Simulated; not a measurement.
# Si3O6, PBE: a self-consistent calculation at fixed positions

Program: an electronic-structure code (development build), plane waves with its own PAW datasets. The cell matches entry 9005026 of the Crystallography Open Database, at 0.986 times its volume per atom.

## Input

Lengths are in Å, energies in eV and positions fractional. Keys for the starting density, mixing and convergence are left out.

```yaml
crystal:
  lattice:
    - [4.97333706, 0.0, 0.0]
    - [-2.48666853, 4.30704048, 0.0]
    - [0.0, 0.0, 5.43197333]
  atoms:
    - { symbol: Si, position: [0.5, 0.0, 0.0] }
    - { symbol: Si, position: [0.5, 0.5, 0.33333] }
    - { symbol: Si, position: [0.0, 0.5, 0.66667] }
    - { symbol: O, position: [0.4157, 0.20785, 0.16667] }
    - { symbol: O, position: [0.20785, 0.4157, 0.5] }
    - { symbol: O, position: [0.79215, 0.20785, 0.83334] }
    - { symbol: O, position: [0.5843, 0.79215, 0.16667] }
    - { symbol: O, position: [0.79215, 0.5843, 0.5] }
    - { symbol: O, position: [0.20785, 0.79215, 0.83334] }
kpoints:
  mp_grid: { grid: [4, 4, 4], shift: [0.0, 0.0, 0.5] }
magnetization:
  spin_polarized: false
scf:
  occupations: { method: methfessel_paxton, width: 0.0156 }
hamiltonian:
  pseudopotentials: { kind: paw }
  xc: pbe
basis:
  ecutwfc: 420
```

## Result

- Free energy: -5321.7341 eV per cell, -591.3038 eV per atom (its zero depends on the PAW datasets)
- Energy extrapolated to zero smearing: -5321.7341 eV per cell
- Valence electrons: 48
- k-points at the start of the run: 8
- Spin: not polarised

Electrons near each atom are the smooth valence density's integral over a sphere (radii in Å: Si 1.40, O 0.95). The spheres may overlap, only waves up to 11 Å⁻¹ are summed, and the values aren't ionic charges.

| Atom | Electrons |
|---|---|
| Si 1 | 8.04 |
| Si 2 | 8.04 |
| Si 3 | 8.04 |
| O 4 | 6.05 |
| O 5 | 6.05 |
| O 6 | 6.05 |
| O 7 | 6.05 |
| O 8 | 6.05 |
| O 9 | 6.05 |

Long-wave Fourier components of the smooth valence density, as its integral over the cell times exp(-iG·r), in electrons:

| h k l | d, Å | Re | Im |
|---|---|---|---|
| 0 1 0 | 4.307 | -5.39 | 0.00 |
| 1 0 0 | 4.307 | -5.39 | 0.00 |
| 1 -1 0 | 4.307 | -5.39 | 0.00 |
| 0 1 1 | 3.375 | 13.3 | 0.00 |
| 0 1 -1 | 3.375 | 13.3 | 0.00 |
| 1 0 1 | 3.375 | -6.67 | 11.6 |
| 1 0 -1 | 3.375 | -6.67 | -11.6 |
| 1 -1 1 | 3.375 | -6.67 | -11.6 |
| 1 -1 -1 | 3.375 | -6.67 | 11.6 |
| 1 1 0 | 2.487 | -3.69 | 0.00 |
| 1 -2 0 | 2.487 | -3.69 | 0.00 |
| 2 -1 0 | 2.487 | -3.69 | 0.00 |
| 0 1 2 | 2.297 | -7.73 | 0.00 |
| 0 1 -2 | 2.297 | -7.73 | 0.00 |

This state isn't known to be the ground state.
